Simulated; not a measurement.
# Cu2ZnSnS4, PBE: a self-consistent calculation at fixed positions

Program: an electronic-structure code (development build), plane waves with its own PAW datasets. The cell matches entry 4328658 of the Crystallography Open Database, at 1.049 times its volume per atom.

## Input

Lengths are in Å, energies in eV and positions fractional. Keys for the starting density, mixing and convergence are left out.

```yaml
crystal:
  lattice:
    - [0.0, 5.521516, 0.0]
    - [5.521516, 0.0, 0.0]
    - [2.760758, 2.760758, -5.511965]
  atoms:
    - { symbol: Cu, position: [0.0, 0.0, 0.0] }
    - { symbol: Cu, position: [0.75, 0.25, 0.5] }
    - { symbol: Zn, position: [0.25, 0.75, 0.5] }
    - { symbol: Sn, position: [0.5, 0.5, 0.0] }
    - { symbol: S, position: [0.37161, 0.88441, 0.74358] }
    - { symbol: S, position: [0.11559, 0.11519, 0.25642] }
    - { symbol: S, position: [0.88481, 0.37201, 0.74358] }
    - { symbol: S, position: [0.62799, 0.62839, 0.25642] }
kpoints:
  mp_grid: { grid: [4, 4, 3], shift: [0.0, 0.0, 0.5] }
magnetization:
  spin_polarized: false
scf:
  occupations: { method: fermi_dirac }
  lower_state_search: "off"
hamiltonian:
  pseudopotentials: { kind: paw }
  xc: pbe
basis:
  ecutwfc: 420
```

## Result

- Free energy: -26205.4857 eV per cell, -3275.6857 eV per atom (its zero depends on the PAW datasets)
- Energy extrapolated to zero smearing: -26205.4835 eV per cell
- Valence electrons: 88
- k-points at the start of the run: 26
- Spin: not polarised

Electrons near each atom are the smooth valence density's integral over a sphere (radii in Å: Cu 1.40, Zn 1.40, Sn 1.40, S 1.32). The spheres may overlap, only waves up to 11 Å⁻¹ are summed, and the values aren't ionic charges.

| Atom | Electrons |
|---|---|
| Cu 1 | 18.56 |
| Cu 2 | 18.57 |
| Zn 3 | 11.37 |
| Sn 4 | 12.31 |
| S 5 | 5.40 |
| S 6 | 5.40 |
| S 7 | 5.40 |
| S 8 | 5.40 |

Long-wave Fourier components of the smooth valence density, as its integral over the cell times exp(-iG·r), in electrons:

| h k l | d, Å | Re | Im |
|---|---|---|---|
| 0 0 1 | 5.512 | 0.16 | 0.00 |
| 0 1 0 | 4.937 | 6.57 | -6.78 |
| 0 1 1 | 4.937 | 6.57 | 6.78 |
| 1 0 0 | 4.937 | 6.57 | 6.78 |
| 1 0 1 | 4.937 | 6.57 | -6.78 |
| 1 1 1 | 3.904 | 0.22 | 0.00 |
| 1 -1 0 | 3.904 | 0.22 | 0.00 |
| 1 1 0 | 3.186 | 47.1 | -11.6 |
| 1 1 2 | 3.186 | 47.1 | 11.6 |
| 1 -1 1 | 3.186 | 47.1 | -11.6 |
| 1 -1 -1 | 3.186 | 47.1 | 11.6 |
| 0 1 2 | 3.059 | 6.25 | -6.25 |
| 0 1 -1 | 3.059 | 6.25 | 6.25 |
| 1 0 2 | 3.059 | 6.25 | 6.25 |

This state isn't known to be the ground state.
